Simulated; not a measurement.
# O8Te2Se2Os, BLYP: a self-consistent calculation at fixed positions

Program: an electronic-structure code (development build), plane waves with its own PAW datasets. The cell is a crystal's, with a point defect. It was generated, and needn't be a real material.

## Input

Lengths are in Å, energies in eV and positions fractional. Keys for the starting density, mixing and convergence are left out.

```yaml
crystal:
  lattice:
    - [4.41339, 0.01374, 0.043624]
    - [-0.062999, 7.045744, 0.031551]
    - [-2.108374, -3.504923, 6.465571]
  atoms:
    - { symbol: O, position: [0.311354, 0.765436, 0.198475] }
    - { symbol: Te, position: [0.334898, 0.08454, 0.206207] }
    - { symbol: O, position: [0.855493, 0.254088, 0.506044] }
    - { symbol: O, position: [0.66261, 0.073531, 0.110538] }
    - { symbol: O, position: [0.32458, 0.431713, 0.198643] }
    - { symbol: O, position: [0.802583, 0.772991, 0.516731] }
    - { symbol: Se, position: [0.828345, 0.36527, 0.730786] }
    - { symbol: Te, position: [0.6181, 0.88954, 0.775885] }
    - { symbol: O, position: [0.076665, 0.971608, 0.911183] }
    - { symbol: O, position: [0.673025, 0.572746, 0.788414] }
    - { symbol: O, position: [0.643804, 0.212715, 0.77556] }
    - { symbol: Se, position: [0.665287, 0.64261, 0.265516] }
    - { symbol: Os, position: [0.099623, 0.035919, 0.518998] }
kpoints:
  mp_grid: { grid: [4, 3, 3], shift: [0.0, 0.0, 0.0] }
magnetization:
  spin_polarized: false
scf:
  occupations: { method: tetrahedron }
  lower_state_search: "off"
hamiltonian:
  pseudopotentials: { kind: paw }
  xc: blyp
total_charge: -1
basis:
  ecutwfc: 420
```

## Result

- Free energy: -40887.1323 eV per cell, -3145.1640 eV per atom (its zero depends on the PAW datasets)
- Valence electrons: 129
- k-points at the start of the run: 19
- Spin: not polarised

Electrons near each atom are the smooth valence density's integral over a sphere (radii in Å: O 0.95, Te 1.40, Se 1.40, Os 1.40). The spheres may overlap, only waves up to 11 Å⁻¹ are summed, and the values aren't ionic charges.

| Atom | Electrons |
|---|---|
| O 1 | 5.63 |
| Te 2 | 14.55 |
| O 3 | 6.04 |
| O 4 | 5.83 |
| O 5 | 5.58 |
| O 6 | 5.89 |
| Se 7 | 18.77 |
| Te 8 | 14.13 |
| O 9 | 5.77 |
| O 10 | 5.98 |
| O 11 | 5.98 |
| Se 12 | 16.23 |
| Os 13 | 14.95 |

Long-wave Fourier components of the smooth valence density, as its integral over the cell times exp(-iG·r), in electrons:

| h k l | d, Å | Re | Im |
|---|---|---|---|
| 0 0 1 | 6.502 | -7.14 | 2.39 |
| 0 1 0 | 6.217 | 20.2 | -2.23 |
| 0 1 -1 | 6.173 | -11.5 | 1.89 |
| 1 0 0 | 4.205 | -8.25 | 22.8 |
| 1 0 -1 | 4.153 | 12.5 | -19.3 |
| 1 -1 0 | 3.750 | 8.16 | -7.68 |
| 1 1 -1 | 3.730 | -8.45 | 4.22 |
| 0 1 1 | 3.706 | 9.10 | 2.51 |
| 0 1 -2 | 3.678 | 28.6 | -0.85 |
| 0 2 -1 | 3.523 | 41.9 | 1.35 |
| 1 -1 1 | 3.266 | -15.9 | -15.9 |
| 1 1 0 | 3.266 | -1.44 | -28.8 |
| 0 0 2 | 3.251 | -34.2 | -8.34 |
| 1 -1 -1 | 3.231 | -3.66 | 18.1 |

This state isn't known to be the ground state.
